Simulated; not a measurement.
# Fe6In6Sc, r2SCAN +U: a self-consistent calculation at fixed positions

Program: an electronic-structure code (development build), plane waves with its own PAW datasets. The cell is a known structure type with other elements put in, at an estimated volume. It was generated, and needn't be a real material.

## Input

Lengths are in Å, energies in eV and positions fractional. Keys for the starting density, mixing and convergence are left out.

```yaml
crystal:
  lattice:
    - [0.0, 0.0, 5.347875]
    - [4.500692, -4.597849, 2.673938]
    - [4.500692, 4.597849, -2.673938]
  atoms:
    - { symbol: Fe, position: [0.5, 0.757, 0.757] }
    - { symbol: Fe, position: [0.5, 0.243, 0.243] }
    - { symbol: In, position: [0.335, 0.165, 0.835] }
    - { symbol: In, position: [0.665, 0.835, 0.165] }
    - { symbol: In, position: [0.0, 0.336, 0.336] }
    - { symbol: In, position: [0.0, 0.664, 0.664] }
    - { symbol: Sc, position: [0.0, 0.0, 0.0] }
    - { symbol: In, position: [0.345, 0.655, 0.345] }
    - { symbol: In, position: [0.655, 0.345, 0.655] }
    - { symbol: Fe, position: [0.5, 0.0, 0.5] }
    - { symbol: Fe, position: [0.0, 0.0, 0.5] }
    - { symbol: Fe, position: [0.5, 0.5, 0.0] }
    - { symbol: Fe, position: [0.0, 0.5, 0.0] }
kpoints:
  mp_grid: { grid: [4, 3, 3], shift: [0.0, 0.0, 0.0] }
magnetization:
  spin_polarized: false
scf:
  occupations: { method: fermi_dirac }
  lower_state_search: "off"
hamiltonian:
  pseudopotentials: { kind: paw }
  xc: r2scan
  hubbard:
    projectors: atomic
    sites: [{ species: Fe, l: d, u: 4.45, j: 0.65 }]
basis:
  ecutwfc: 500
```

## Result

- Free energy: -62701.9033 eV per cell, -4823.2233 eV per atom (its zero depends on the PAW datasets)
- Energy extrapolated to zero smearing: -62701.7705 eV per cell
- Valence electrons: 185
- k-points at the start of the run: 14
- Spin: not polarised

Electrons near each atom are the smooth valence density's integral over a sphere (radii in Å: Fe 1.40, In 1.40, Sc 1.40). The spheres may overlap, only waves up to 11 Å⁻¹ are summed, and the values aren't ionic charges.

| Atom | Electrons |
|---|---|
| Fe 1 | 15.70 |
| Fe 2 | 15.70 |
| In 3 | 11.71 |
| In 4 | 11.71 |
| In 5 | 11.63 |
| In 6 | 11.63 |
| Sc 7 | 9.33 |
| In 8 | 11.65 |
| In 9 | 11.65 |
| Fe 10 | 15.60 |
| Fe 11 | 15.60 |
| Fe 12 | 15.60 |
| Fe 13 | 15.60 |

Eigenvalues of the Hubbard occupation matrices (for one spin):

- Fe 1 3d: 0.37 0.50 0.93 0.93 0.94
- Fe 2 3d: 0.37 0.50 0.93 0.93 0.94
- Fe 10 3d: 0.33 0.43 0.94 0.95 0.96
- Fe 11 3d: 0.34 0.43 0.94 0.95 0.96
- Fe 12 3d: 0.33 0.43 0.94 0.95 0.96
- Fe 13 3d: 0.34 0.43 0.94 0.95 0.96

Long-wave Fourier components of the smooth valence density, as its integral over the cell times exp(-iG·r), in electrons:

| h k l | d, Å | Re | Im |
|---|---|---|---|
| 0 0 1 | 6.433 | -2.08 | 0.00 |
| 0 1 0 | 6.433 | -2.08 | 0.00 |
| 1 0 0 | 4.623 | -20.6 | 0.00 |
| 1 1 -1 | 4.623 | -20.6 | 0.00 |
| 0 1 -1 | 4.598 | -16.1 | 0.00 |
| 1 0 -1 | 4.598 | -3.27 | 0.00 |
| 1 1 0 | 4.598 | -3.27 | 0.00 |
| 0 1 1 | 4.501 | -43.4 | 0.00 |
| 1 1 -2 | 3.251 | -0.91 | 0.00 |
| 1 2 -1 | 3.251 | -0.91 | 0.00 |
| 1 0 1 | 3.251 | -0.91 | 0.00 |
| 1 -1 0 | 3.251 | -0.91 | 0.00 |
| 1 0 -2 | 3.225 | 5.59 | 0.00 |
| 1 1 1 | 3.225 | 5.59 | 0.00 |

A later search on this cell and these settings reached a state 9.4 meV per atom lower, so the state above isn't the ground state.
